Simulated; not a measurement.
# B5Ag2, r2SCAN: a self-consistent calculation at fixed positions

Program: an electronic-structure code (development build), plane waves with its own PAW datasets. The cell is a stack of two films. It was generated, and needn't be a real material.

## Input

Lengths are in Å, energies in eV and positions fractional. Keys for the starting density, mixing and convergence are left out.

```yaml
crystal:
  lattice:
    - [3.845799, 0.054453, 0.063489]
    - [-0.796209, -3.721778, -0.020652]
    - [0.157369, 0.022114, 10.134318]
  atoms:
    - { symbol: B, position: [0.477258, 0.417719, 0.045581] }
    - { symbol: B, position: [0.503839, 0.918962, 0.231891] }
    - { symbol: B, position: [0.498834, 0.942677, 0.084812] }
    - { symbol: B, position: [0.493255, 0.418949, 0.290453] }
    - { symbol: Ag, position: [0.041029, 0.405259, 0.162107] }
    - { symbol: Ag, position: [0.947059, 0.87797, 0.333487] }
    - { symbol: B, position: [0.637252, 0.04216, 0.684757] }
kpoints:
  mp_grid: { grid: [5, 5, 2], shift: [0.5, 0.5, 0.5] }
magnetization:
  spin_polarized: false
scf:
  occupations: { method: fermi_dirac }
  lower_state_search: "off"
hamiltonian:
  pseudopotentials: { kind: paw }
  xc: r2scan
basis:
  ecutwfc: 500
```

## Result

- Free energy: -15975.9296 eV per cell, -2282.2757 eV per atom (its zero depends on the PAW datasets)
- Energy extrapolated to zero smearing: -15975.8738 eV per cell
- Valence electrons: 53
- k-points at the start of the run: 25
- Spin: not polarised

Electrons near each atom are the smooth valence density's integral over a sphere (radii in Å: B 1.15, Ag 1.40). The spheres may overlap, only waves up to 11 Å⁻¹ are summed, and the values aren't ionic charges.

| Atom | Electrons |
|---|---|
| B 1 | 2.64 |
| B 2 | 3.33 |
| B 3 | 3.04 |
| B 4 | 2.66 |
| Ag 5 | 18.54 |
| Ag 6 | 18.36 |
| B 7 | 1.78 |

Long-wave Fourier components of the smooth valence density, as its integral over the cell times exp(-iG·r), in electrons:

| h k l | d, Å | Re | Im |
|---|---|---|---|
| 0 0 1 | 10.130 | 4.07 | -36.4 |
| 0 0 2 | 5.065 | -17.9 | -4.56 |
| 1 0 0 | 3.748 | 19.4 | 1.90 |
| 0 1 0 | 3.710 | 0.18 | 1.37 |
| 1 0 1 | 3.550 | -2.08 | -23.9 |
| 0 1 -1 | 3.488 | -13.1 | -10.5 |
| 1 0 -1 | 3.481 | -1.77 | 14.2 |
| 0 1 1 | 3.480 | -8.75 | -6.83 |
| 0 0 3 | 3.377 | 2.85 | -1.66 |
| 1 0 2 | 3.058 | -16.3 | 0.33 |
| 0 1 -2 | 2.998 | 12.5 | -16.5 |
| 1 -1 0 | 2.991 | 2.15 | 4.87 |
| 0 1 2 | 2.988 | -14.6 | 13.6 |
| 1 0 -2 | 2.970 | -4.17 | -2.86 |

This state isn't known to be the ground state.
